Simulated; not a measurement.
# K2SrInF6, a composed functional: a self-consistent calculation at fixed positions

Program: an electronic-structure code (development build), plane waves with its own PAW datasets. The cell is a known structure type with other elements put in, then strained and with its atoms displaced. It was generated, and needn't be a real material.

## Input

Lengths are in Å, energies in eV and positions fractional. Keys for the starting density, mixing and convergence are left out.

```yaml
crystal:
  lattice:
    - [0.055705, 4.238253, 4.272677]
    - [4.147737, 0.083706, 4.244677]
    - [4.215996, 4.278511, 0.015447]
  atoms:
    - { symbol: K, position: [0.214439, 0.25846, 0.210887] }
    - { symbol: K, position: [0.7317, 0.730867, 0.771103] }
    - { symbol: Sr, position: [0.515528, 0.500194, 0.497025] }
    - { symbol: In, position: [0.00786, 0.001952, 0.970093] }
    - { symbol: F, position: [0.775515, 0.231019, 0.224145] }
    - { symbol: F, position: [0.23905, 0.739038, 0.205261] }
    - { symbol: F, position: [0.273948, 0.750198, 0.760255] }
    - { symbol: F, position: [0.753211, 0.219479, 0.788801] }
    - { symbol: F, position: [0.181119, 0.2142, 0.767495] }
    - { symbol: F, position: [0.803584, 0.749388, 0.222575] }
kpoints:
  mp_grid: { grid: [2, 2, 2], shift: [0, 0, 0] }
magnetization:
  spin_polarized: false
scf:
  occupations: { method: fermi_dirac, width: 0.1226 }
hamiltonian:
  pseudopotentials: { kind: paw }
  xc: { preset: r2scan0, exx: 0.057 }
basis:
  ecutwfc: 500
```

## Result

The hybrid ran on the mesh above. Its free energy and density were then corrected to a 4×4×4 mesh, by adding the change that an r2SCAN run showed between the two meshes.

- Free energy: -17116.0596 eV per cell, -1711.6060 eV per atom (its zero depends on the PAW datasets)
- Valence electrons: 83
- k-points at the start of the run: 8
- Spin: not polarised

Electrons near each atom are the smooth valence density's integral over a sphere (radii in Å: K 1.40, Sr 1.40, In 1.40, F 0.96). The spheres may overlap, only waves up to 11 Å⁻¹ are summed, and the values aren't ionic charges.

| Atom | Electrons |
|---|---|
| K 1 | 7.87 |
| K 2 | 7.86 |
| Sr 3 | 8.30 |
| In 4 | 13.60 |
| F 5 | 6.82 |
| F 6 | 6.81 |
| F 7 | 6.86 |
| F 8 | 6.88 |
| F 9 | 7.01 |
| F 10 | 6.82 |

Long-wave Fourier components of the smooth valence density, as its integral over the cell times exp(-iG·r), in electrons:

| h k l | d, Å | Re | Im |
|---|---|---|---|
| 1 1 1 | 4.917 | 10.6 | 2.57 |
| 0 0 1 | 4.894 | 12.1 | 2.03 |
| 1 0 0 | 4.830 | 9.26 | 0.55 |
| 0 1 0 | 4.787 | 4.83 | 0.20 |
| 1 1 0 | 4.251 | 17.3 | -4.83 |
| 1 0 1 | 4.215 | 16.2 | -2.87 |
| 0 1 1 | 4.153 | 15.2 | 2.91 |
| 2 1 1 | 3.009 | 13.4 | -2.43 |
| 1 1 2 | 3.003 | 11.2 | 5.53 |
| 0 1 -1 | 2.978 | 11.5 | -3.75 |
| 1 0 -1 | 2.975 | 12.2 | 0.95 |
| 1 2 1 | 2.966 | 11.7 | 3.48 |
| 1 -1 0 | 2.915 | 10.5 | 3.38 |
| 2 2 1 | 2.568 | 1.00 | -0.66 |

This state isn't known to be the ground state.
